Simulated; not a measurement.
# O6Se2Ag6N2, PBE: a self-consistent calculation at fixed positions

Program: an electronic-structure code (development build), plane waves with its own PAW datasets. The cell matches entry 7109279 of the Crystallography Open Database, at 0.999 times its volume per atom.

## Input

Lengths are in Å, energies in eV and positions fractional. Keys for the starting density, mixing and convergence are left out.

```yaml
crystal:
  lattice:
    - [4.229925, 2.442149, 3.789707]
    - [-4.229925, 2.442149, 3.789707]
    - [0.0, -4.884299, 3.789707]
  atoms:
    - { symbol: O, position: [0.1848, 0.1373, 0.8483] }
    - { symbol: O, position: [0.8483, 0.1848, 0.1373] }
    - { symbol: O, position: [0.1373, 0.8483, 0.1848] }
    - { symbol: O, position: [0.3483, 0.6373, 0.6848] }
    - { symbol: O, position: [0.6373, 0.6848, 0.3483] }
    - { symbol: O, position: [0.6848, 0.3483, 0.6373] }
    - { symbol: Se, position: [0.0, 0.0, 0.0] }
    - { symbol: Se, position: [0.5, 0.5, 0.5] }
    - { symbol: Ag, position: [0.9859, 0.8343, 0.5198] }
    - { symbol: Ag, position: [0.5198, 0.9859, 0.8343] }
    - { symbol: Ag, position: [0.8343, 0.5198, 0.9859] }
    - { symbol: Ag, position: [0.0198, 0.3343, 0.4859] }
    - { symbol: Ag, position: [0.3343, 0.4859, 0.0198] }
    - { symbol: Ag, position: [0.4859, 0.0198, 0.3343] }
    - { symbol: "N", position: [0.8523, 0.8523, 0.8523] }
    - { symbol: "N", position: [0.3523, 0.3523, 0.3523] }
kpoints:
  mp_grid: { grid: [3, 3, 3], shift: [0.0, 0.0, 0.0] }
magnetization:
  spin_polarized: false
scf:
  occupations: { method: fermi_dirac }
  lower_state_search: "off"
hamiltonian:
  pseudopotentials: { kind: paw }
  xc: pbe
basis:
  ecutwfc: 420
```

## Result

- Free energy: -60638.9679 eV per cell, -3789.9355 eV per atom (its zero depends on the PAW datasets)
- Energy extrapolated to zero smearing: -60638.9642 eV per cell
- Valence electrons: 192
- k-points at the start of the run: 6
- Spin: not polarised

Electrons near each atom are the smooth valence density's integral over a sphere (radii in Å: O 0.95, Se 1.40, Ag 1.40, N 1.02). The spheres may overlap, only waves up to 11 Å⁻¹ are summed, and the values aren't ionic charges.

| Atom | Electrons |
|---|---|
| O 1 | 5.75 |
| O 2 | 5.75 |
| O 3 | 5.75 |
| O 4 | 5.75 |
| O 5 | 5.75 |
| O 6 | 5.75 |
| Se 7 | 17.87 |
| Se 8 | 17.87 |
| Ag 9 | 17.99 |
| Ag 10 | 17.99 |
| Ag 11 | 17.99 |
| Ag 12 | 17.99 |
| Ag 13 | 17.99 |
| Ag 14 | 17.99 |
| N 15 | 5.07 |
| N 16 | 5.07 |

Long-wave Fourier components of the smooth valence density, as the integral over the cell of the density times exp(-iG·r), in electrons:

| h k l | d, Å | Re | Im |
|---|---|---|---|
| 0 1 1 | 4.491 | 2.62 | 2.08 |
| 1 1 0 | 4.491 | 2.62 | 2.08 |
| 1 0 1 | 4.491 | 2.62 | 2.08 |
| 0 1 -1 | 4.230 | 11.3 | 0.00 |
| 1 0 -1 | 4.230 | 11.3 | 0.00 |
| 1 -1 0 | 4.230 | 11.3 | 0.00 |
| 0 0 2 | 3.079 | 46.8 | 20.2 |
| 0 2 0 | 3.079 | 46.8 | 20.2 |
| 2 0 0 | 3.079 | 46.8 | 20.2 |
| 0 1 2 | 2.823 | -33.9 | 18.0 |
| 0 2 1 | 2.823 | 33.9 | -18.0 |
| 1 0 2 | 2.823 | 33.9 | -18.0 |
| 1 2 0 | 2.823 | -33.9 | 18.0 |
| 2 0 1 | 2.823 | -33.9 | 18.0 |

This state isn't known to be the ground state.
